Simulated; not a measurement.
# SbNi2Li3O5Ag, PBE: a self-consistent calculation at fixed positions

Program: an electronic-structure code (development build), plane waves with its own PAW datasets. The cell is a crystal's, with a point defect. It was generated, and needn't be a real material.

## Input

Lengths are in Å, energies in eV and positions fractional. Keys for the starting density, mixing and convergence are left out.

```yaml
crystal:
  lattice:
    - [2.639695, 4.800114, 0.007505]
    - [2.62908, -4.79398, 0.163695]
    - [1.606677, 0.086635, -4.956785]
  atoms:
    - { symbol: Sb, position: [0.999808, 0.986534, 0.99566] }
    - { symbol: Ni, position: [0.355446, 0.658582, 0.002473] }
    - { symbol: Ni, position: [0.6886, 0.350181, 0.968532] }
    - { symbol: Li, position: [0.134343, 0.811058, 0.527265] }
    - { symbol: Li, position: [0.874611, 0.182724, 0.508202] }
    - { symbol: Li, position: [0.477382, 0.460847, 0.546544] }
    - { symbol: O, position: [0.735814, 0.704471, 0.749817] }
    - { symbol: O, position: [0.220103, 0.250915, 0.220122] }
    - { symbol: Ag, position: [0.410212, 0.061834, 0.76813] }
    - { symbol: O, position: [0.909803, 0.626294, 0.276748] }
    - { symbol: O, position: [0.568721, 0.906757, 0.221128] }
    - { symbol: O, position: [0.123431, 0.477013, 0.74363] }
kpoints:
  mp_grid: { grid: [4, 4, 4], shift: [0.0, 0.5, 0.0] }
magnetization:
  spin_polarized: false
scf:
  occupations: { method: fermi_dirac }
  lower_state_search: "off"
hamiltonian:
  pseudopotentials: { kind: paw }
  xc: pbe
basis:
  ecutwfc: 420
```

## Result

- Free energy: -29198.9476 eV per cell, -2433.2456 eV per atom (its zero depends on the PAW datasets)
- Energy extrapolated to zero smearing: -29198.7837 eV per cell
- Valence electrons: 109
- k-points at the start of the run: 32
- Spin: not polarised

Electrons near each atom are the smooth valence density's integral over a sphere (radii in Å: Sb 1.40, Ni 1.38, Li 1.40, O 0.95, Ag 1.40). The spheres may overlap, only waves up to 11 Å⁻¹ are summed, and the values aren't ionic charges.

| Atom | Electrons |
|---|---|
| Sb 1 | 13.73 |
| Ni 2 | 18.11 |
| Ni 3 | 17.98 |
| Li 4 | 3.84 |
| Li 5 | 3.03 |
| Li 6 | 3.57 |
| O 7 | 5.64 |
| O 8 | 5.68 |
| Ag 9 | 19.09 |
| O 10 | 5.60 |
| O 11 | 5.57 |
| O 12 | 5.59 |

Long-wave Fourier components of the smooth valence density, as its integral over the cell times exp(-iG·r), in electrons:

| h k l | d, Å | Re | Im |
|---|---|---|---|
| 0 0 1 | 5.004 | 39.2 | 15.3 |
| 1 -1 0 | 4.795 | -7.36 | -9.15 |
| 0 1 0 | 4.493 | 1.44 | 0.77 |
| 1 0 0 | 4.465 | -12.4 | -5.24 |
| 1 0 1 | 3.868 | -4.57 | -10.4 |
| 0 1 1 | 3.808 | 2.29 | 4.98 |
| 1 -1 1 | 3.521 | 8.59 | -7.00 |
| 1 -1 -1 | 3.406 | -14.5 | 9.07 |
| 0 1 -1 | 3.015 | -7.88 | -3.68 |
| 1 0 -1 | 2.970 | -10.9 | 9.59 |
| 1 -2 0 | 2.712 | 22.7 | -9.54 |
| 2 -1 0 | 2.694 | 32.7 | 1.08 |
| 2 -1 1 | 2.568 | 6.97 | -6.84 |
| 1 1 1 | 2.564 | 26.4 | -7.68 |

This state isn't known to be the ground state.
